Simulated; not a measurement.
# Cu2O4H4IrMn3N, PBE: a self-consistent calculation at fixed positions

Program: an electronic-structure code (development build), plane waves with its own PAW datasets. The cell is a stack of two films. It was generated, and needn't be a real material.

## Input

Lengths are in Å, energies in eV and positions fractional. Keys for the starting density, mixing and convergence are left out.

```yaml
crystal:
  lattice:
    - [3.496126, 0.039229, -0.008222]
    - [0.052345, 4.551579, -0.112035]
    - [-0.024205, -0.247174, 10.161963]
  atoms:
    - { symbol: Cu, position: [0.529909, 0.095872, 0.466568], spin: 1.0 }
    - { symbol: Cu, position: [0.018183, 0.591754, 0.326494], spin: -1.0 }
    - { symbol: O, position: [0.525609, 0.100897, 0.081222], spin: 0.0 }
    - { symbol: O, position: [0.523261, 0.597394, 0.200721], spin: 0.0 }
    - { symbol: O, position: [0.029218, 0.043347, 0.344718], spin: 0.0 }
    - { symbol: O, position: [0.522195, 0.537864, 0.44637], spin: 0.0 }
    - { symbol: H, position: [0.52209, 0.258294, 0.137091], spin: 0.0 }
    - { symbol: H, position: [0.524602, 0.755093, 0.147799], spin: 0.0 }
    - { symbol: H, position: [0.030483, 0.038557, 0.243826], spin: 0.0 }
    - { symbol: H, position: [0.023315, 0.533343, 0.040943], spin: 0.0 }
    - { symbol: Ir, position: [0.374814, 0.37167, 0.84853], spin: 1.0 }
    - { symbol: Mn, position: [0.878349, 0.366947, 0.656655], spin: -4.5 }
    - { symbol: Mn, position: [0.88066, 0.860564, 0.851249], spin: 4.5 }
    - { symbol: Mn, position: [0.37362, 0.867329, 0.658276], spin: -4.5 }
    - { symbol: "N", position: [0.880995, 0.866258, 0.657459], spin: 0.0 }
kpoints:
  mp_grid: { grid: [5, 4, 2], shift: [0.5, 0.0, 0.0] }
magnetization:
  spin_polarized: true
scf:
  occupations: { method: fermi_dirac, width: 0.0931 }
hamiltonian:
  pseudopotentials: { kind: paw }
  xc: pbe
basis:
  ecutwfc: 420
```

## Result

- Free energy: -39590.1199 eV per cell, -2639.3413 eV per atom (its zero depends on the PAW datasets)
- Energy extrapolated to zero smearing: -39589.9973 eV per cell
- Valence electrons: 133
- k-points at the start of the run: 22
- Spin: collinear
- Total spin moment of the cell: about -1.7 μB

Electrons near each atom are the smooth valence density's integral over a sphere (radii in Å: Cu 1.40, O 0.95, H 0.66, Ir 1.40, Mn 1.40, N 1.02). The spheres may overlap, only waves up to 11 Å⁻¹ are summed, and the values aren't ionic charges. The spin moments are the program's own, from other spheres that don't overlap.

| Atom | Electrons | Spin moment, μB |
|---|---|---|
| Cu 1 | 18.57 | -0.20 |
| Cu 2 | 18.38 | 0.45 |
| O 3 | 5.76 | 0.03 |
| O 4 | 5.82 | 0.05 |
| O 5 | 5.77 | 0.03 |
| O 6 | 5.49 | 0.02 |
| H 7 | 1.30 | 0.00 |
| H 8 | 1.20 | 0.00 |
| H 9 | 0.91 | 0.00 |
| H 10 | 0.44 | 0.00 |
| Ir 11 | 15.65 | -0.01 |
| Mn 12 | 14.24 | -3.42 |
| Mn 13 | 14.23 | 3.21 |
| Mn 14 | 15.65 | -1.92 |
| N 15 | 5.16 | 0.07 |

Long-wave Fourier components of the smooth valence density, as its integral over the cell times exp(-iG·r), in electrons:

| h k l | d, Å | Re | Im |
|---|---|---|---|
| 0 0 1 | 10.153 | -26.9 | 14.7 |
| 0 0 2 | 5.076 | -14.3 | 17.2 |
| 0 1 0 | 4.547 | 1.28 | 2.40 |
| 0 1 -1 | 4.227 | -9.13 | -8.27 |
| 0 1 1 | 4.076 | -1.34 | 11.2 |
| 1 0 0 | 3.495 | -6.38 | 4.21 |
| 0 1 -2 | 3.472 | 18.8 | -8.45 |
| 0 0 3 | 3.384 | 4.94 | -3.56 |
| 1 0 -1 | 3.309 | 4.41 | 0.47 |
| 0 1 2 | 3.308 | 14.9 | -23.2 |
| 1 0 1 | 3.301 | 0.61 | -5.55 |
| 1 0 -2 | 2.884 | -28.5 | -8.95 |
| 1 0 2 | 2.874 | -21.7 | 15.9 |
| 1 1 0 | 2.802 | -12.9 | 18.0 |

This state isn't known to be the ground state.
